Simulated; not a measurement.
# Zn16Sb16, BLYP: a self-consistent calculation at fixed positions

Program: an electronic-structure code (development build), plane waves with its own PAW datasets. The cell is disordered. It was generated, and needn't be a real material.

## Input

Lengths are in Å, energies in eV and positions fractional. Keys for the starting density, mixing and convergence are left out.

```yaml
crystal:
  lattice:
    - [9.414327, -0.375077, -0.466017]
    - [-1.710755, 9.41247, 0.20401]
    - [-0.452754, 0.60881, 9.944505]
  atoms:
    - { symbol: Zn, position: [0.979262, 0.477027, 0.580136] }
    - { symbol: Zn, position: [0.520522, 0.481974, 0.884129] }
    - { symbol: Zn, position: [0.247427, 0.134649, 0.584257] }
    - { symbol: Zn, position: [0.884494, 0.117275, 0.502933] }
    - { symbol: Zn, position: [0.425189, 0.665282, 0.061895] }
    - { symbol: Zn, position: [0.122757, 0.335589, 0.39476] }
    - { symbol: Zn, position: [0.780121, 0.704237, 0.93651] }
    - { symbol: Zn, position: [0.57967, 0.948164, 0.959231] }
    - { symbol: Zn, position: [0.821251, 0.97058, 0.767344] }
    - { symbol: Zn, position: [0.474955, 0.975975, 0.674065] }
    - { symbol: Zn, position: [0.46, 0.53009, 0.394424] }
    - { symbol: Zn, position: [0.992329, 0.849559, 0.596771] }
    - { symbol: Zn, position: [0.602637, 0.453296, 0.173417] }
    - { symbol: Zn, position: [0.114599, 0.937361, 0.863121] }
    - { symbol: Zn, position: [0.904841, 0.503134, 0.291057] }
    - { symbol: Zn, position: [0.193033, 0.649616, 0.394992] }
    - { symbol: Sb, position: [0.117501, 0.945789, 0.327781] }
    - { symbol: Sb, position: [0.389903, 0.165402, 0.876697] }
    - { symbol: Sb, position: [0.079736, 0.724052, 0.105091] }
    - { symbol: Sb, position: [0.094051, 0.263399, 0.781929] }
    - { symbol: Sb, position: [0.84166, 0.408998, 0.007846] }
    - { symbol: Sb, position: [0.710161, 0.575656, 0.647576] }
    - { symbol: Sb, position: [0.372389, 0.217215, 0.300763] }
    - { symbol: Sb, position: [0.893044, 0.979551, 0.077381] }
    - { symbol: Sb, position: [0.115076, 0.27752, 0.098094] }
    - { symbol: Sb, position: [0.699058, 0.236853, 0.762732] }
    - { symbol: Sb, position: [0.444857, 0.90929, 0.378139] }
    - { symbol: Sb, position: [0.718617, 0.787188, 0.322681] }
    - { symbol: Sb, position: [0.400907, 0.654576, 0.647763] }
    - { symbol: Sb, position: [0.137045, 0.617643, 0.829506] }
    - { symbol: Sb, position: [0.674837, 0.321608, 0.454845] }
    - { symbol: Sb, position: [0.674407, 0.127518, 0.207834] }
kpoints:
  mp_grid: { grid: [2, 2, 2], shift: [0.5, 0.5, 0.0] }
magnetization:
  spin_polarized: false
scf:
  occupations: { method: fermi_dirac }
  lower_state_search: "off"
hamiltonian:
  pseudopotentials: { kind: paw }
  xc: blyp
basis:
  ecutwfc: 420
```

## Result

- Free energy: -157266.8649 eV per cell, -4914.5895 eV per atom (its zero depends on the PAW datasets)
- Energy extrapolated to zero smearing: -157266.5618 eV per cell
- Valence electrons: 432
- k-points at the start of the run: 4
- Spin: not polarised

Electrons near each atom are the smooth valence density's integral over a sphere (radii in Å: Zn 1.40, Sb 1.40). The spheres may overlap, only waves up to 11 Å⁻¹ are summed, and the values aren't ionic charges.

| Atom | Electrons |
|---|---|
| Zn 1 | 10.98 |
| Zn 2 | 10.98 |
| Zn 3 | 10.95 |
| Zn 4 | 10.93 |
| Zn 5 | 10.87 |
| Zn 6 | 10.97 |
| Zn 7 | 10.97 |
| Zn 8 | 10.97 |
| Zn 9 | 10.98 |
| Zn 10 | 10.96 |
| Zn 11 | 10.97 |
| Zn 12 | 10.92 |
| Zn 13 | 11.00 |
| Zn 14 | 10.96 |
| Zn 15 | 11.00 |
| Zn 16 | 11.00 |
| Sb 17 | 13.02 |
| Sb 18 | 12.99 |
| Sb 19 | 13.00 |
| Sb 20 | 12.97 |
| Sb 21 | 12.99 |
| Sb 22 | 12.99 |
| Sb 23 | 13.03 |
| Sb 24 | 13.02 |
| Sb 25 | 12.98 |
| Sb 26 | 13.01 |
| Sb 27 | 12.98 |
| Sb 28 | 12.92 |
| Sb 29 | 12.99 |
| Sb 30 | 12.93 |
| Sb 31 | 13.05 |
| Sb 32 | 12.98 |

Long-wave Fourier components of the smooth valence density, as its integral over the cell times exp(-iG·r), in electrons:

| h k l | d, Å | Re | Im |
|---|---|---|---|
| 0 0 1 | 9.902 | -5.55 | -0.55 |
| 0 1 0 | 9.314 | -2.70 | -7.55 |
| 1 0 0 | 9.176 | 9.77 | 14.2 |
| 1 -1 0 | 7.362 | 0.01 | -9.62 |
| 0 1 1 | 7.036 | 2.98 | 12.6 |
| 1 0 -1 | 7.015 | 5.94 | 12.6 |
| 0 1 -1 | 6.558 | 2.66 | -1.86 |
| 1 0 1 | 6.478 | 4.45 | 17.8 |
| 1 -1 -1 | 6.278 | 12.2 | -0.76 |
| 1 1 0 | 5.938 | 8.61 | -5.09 |
| 1 -1 1 | 5.597 | 6.55 | 0.05 |
| 1 1 -1 | 5.108 | -8.34 | 16.9 |
| 1 1 1 | 5.077 | 2.40 | 16.6 |
| 0 0 2 | 4.951 | -9.27 | 28.8 |

This state isn't known to be the ground state.
